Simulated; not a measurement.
# Zn5Pd4P4, r2SCAN: a self-consistent calculation at fixed positions

Program: an electronic-structure code (development build), plane waves with its own PAW datasets. The cell is a known structure type with other elements put in, at an estimated volume. It was generated, and needn't be a real material.

## Input

Lengths are in Å, energies in eV and positions fractional. Keys for the starting density, mixing and convergence are left out.

```yaml
crystal:
  lattice:
    - [0.0, 0.0, 3.584979]
    - [5.078967, -5.078967, 1.792489]
    - [5.078967, 5.078967, -1.792489]
  atoms:
    - { symbol: Zn, position: [0.0, 0.0, 0.0] }
    - { symbol: Zn, position: [0.37722, 0.93317, 0.68761] }
    - { symbol: Zn, position: [0.31039, 0.31239, 0.93317] }
    - { symbol: Zn, position: [0.62278, 0.06683, 0.31239] }
    - { symbol: Zn, position: [0.68961, 0.68761, 0.06683] }
    - { symbol: Pd, position: [0.11385, 0.2915, 0.5192] }
    - { symbol: Pd, position: [0.40535, 0.4808, 0.2915] }
    - { symbol: Pd, position: [0.88615, 0.7085, 0.4808] }
    - { symbol: Pd, position: [0.59465, 0.5192, 0.7085] }
    - { symbol: P, position: [0.2434, 0.8174, 0.3042] }
    - { symbol: P, position: [0.0608, 0.6958, 0.8174] }
    - { symbol: P, position: [0.7566, 0.1826, 0.6958] }
    - { symbol: P, position: [0.9392, 0.3042, 0.1826] }
kpoints:
  mp_grid: { grid: [5, 3, 3], shift: [0.5, 0.0, 0.0] }
magnetization:
  spin_polarized: false
scf:
  occupations: { method: gaussian, width: 0.2229 }
  lower_state_search: "off"
hamiltonian:
  pseudopotentials: { kind: paw }
  xc: r2scan
basis:
  ecutwfc: 500
```

## Result

- Free energy: -47609.0400 eV per cell, -3662.2338 eV per atom (its zero depends on the PAW datasets)
- Energy extrapolated to zero smearing: -47608.9738 eV per cell
- Valence electrons: 152
- k-points at the start of the run: 23
- Spin: not polarised

Electrons near each atom are the smooth valence density's integral over a sphere (radii in Å: Zn 1.40, Pd 1.40, P 1.39). The spheres may overlap, only waves up to 11 Å⁻¹ are summed, and the values aren't ionic charges.

| Atom | Electrons |
|---|---|
| Zn 1 | 11.32 |
| Zn 2 | 11.27 |
| Zn 3 | 11.27 |
| Zn 4 | 11.27 |
| Zn 5 | 11.27 |
| Pd 6 | 17.67 |
| Pd 7 | 17.67 |
| Pd 8 | 17.67 |
| Pd 9 | 17.67 |
| P 10 | 5.02 |
| P 11 | 5.02 |
| P 12 | 5.02 |
| P 13 | 5.02 |

Long-wave Fourier components of the smooth valence density, as its integral over the cell times exp(-iG·r), in electrons:

| h k l | d, Å | Re | Im |
|---|---|---|---|
| 0 0 1 | 7.183 | -17.9 | 0.00 |
| 0 1 0 | 7.183 | -17.9 | 0.00 |
| 0 1 1 | 5.079 | 9.66 | 0.00 |
| 0 1 -1 | 5.079 | 9.66 | 0.00 |
| 0 0 2 | 3.591 | 4.20 | 0.00 |
| 0 2 0 | 3.591 | 4.20 | 0.00 |
| 1 0 0 | 3.381 | -7.95 | 0.00 |
| 1 0 -1 | 3.381 | -7.95 | 0.00 |
| 1 1 0 | 3.381 | -7.95 | 0.00 |
| 1 1 -1 | 3.381 | -7.95 | 0.00 |
| 0 1 -2 | 3.212 | -0.09 | 0.00 |
| 0 2 -1 | 3.212 | 15.1 | 0.00 |
| 0 1 2 | 3.212 | 15.1 | 0.00 |
| 0 2 1 | 3.212 | -0.08 | 0.00 |

This state isn't known to be the ground state.
